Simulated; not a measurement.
# Cu4CdHo, PBE: a self-consistent calculation at fixed positions

Program: an electronic-structure code (development build), plane waves with its own PAW datasets. The cell is disordered. It was generated, and needn't be a real material.

## Input

Lengths are in Å, energies in eV and positions fractional. Keys for the starting density, mixing and convergence are left out.

```yaml
crystal:
  lattice:
    - [5.566212, 0.786498, 0.79677]
    - [0.812001, 4.592363, -0.099268]
    - [0.044405, -0.226052, 4.176412]
  atoms:
    - { symbol: Cu, position: [0.905144, 0.003049, 0.221367] }
    - { symbol: Cu, position: [0.441568, 0.72371, 0.870841] }
    - { symbol: Cu, position: [0.972791, 0.726678, 0.686192] }
    - { symbol: Cu, position: [0.84299, 0.281445, 0.756351] }
    - { symbol: Cd, position: [0.704548, 0.589843, 0.308046] }
    - { symbol: Ho, position: [0.397097, 0.215139, 0.509139] }
kpoints:
  mp_grid: { grid: [4, 4, 5], shift: [0.0, 0.5, 0.5] }
magnetization:
  spin_polarized: false
scf:
  occupations: { method: fermi_dirac }
  lower_state_search: "off"
hamiltonian:
  pseudopotentials: { kind: paw }
  xc: pbe
basis:
  ecutwfc: 420
```

## Result

- Free energy: -46070.7013 eV per cell, -7678.4502 eV per atom (its zero depends on the PAW datasets)
- Energy extrapolated to zero smearing: -46070.3217 eV per cell
- Valence electrons: 117
- k-points at the start of the run: 40
- Spin: not polarised

Electrons near each atom are the smooth valence density's integral over a sphere (radii in Å: Cu 1.40, Cd 1.40, Ho 1.40). The spheres may overlap, only waves up to 11 Å⁻¹ are summed, and the values aren't ionic charges.

| Atom | Electrons |
|---|---|
| Cu 1 | 18.72 |
| Cu 2 | 18.55 |
| Cu 3 | 18.65 |
| Cu 4 | 18.83 |
| Cd 5 | 19.24 |
| Ho 6 | 19.00 |

Long-wave Fourier components of the smooth valence density, as its integral over the cell times exp(-iG·r), in electrons:

| h k l | d, Å | Re | Im |
|---|---|---|---|
| 1 0 0 | 5.327 | 5.70 | 26.9 |
| 0 1 0 | 4.410 | -2.01 | 8.79 |
| 0 0 1 | 4.108 | -13.4 | 13.2 |
| 1 1 0 | 4.098 | 11.8 | -5.98 |
| 1 0 1 | 3.567 | 11.3 | 3.89 |
| 0 1 -1 | 3.210 | 5.02 | 25.1 |
| 1 0 -1 | 3.010 | -10.2 | -1.49 |
| 1 -1 0 | 2.965 | 11.4 | -7.42 |
| 1 1 1 | 2.930 | 22.7 | -14.7 |
| 1 1 -1 | 2.874 | 18.6 | -19.1 |
| 0 1 1 | 2.837 | 0.40 | 3.82 |
| 2 1 0 | 2.690 | 26.4 | 35.6 |
| 2 0 0 | 2.663 | 15.9 | 44.3 |
| 1 -1 1 | 2.639 | -10.3 | -3.21 |

This state isn't known to be the ground state.
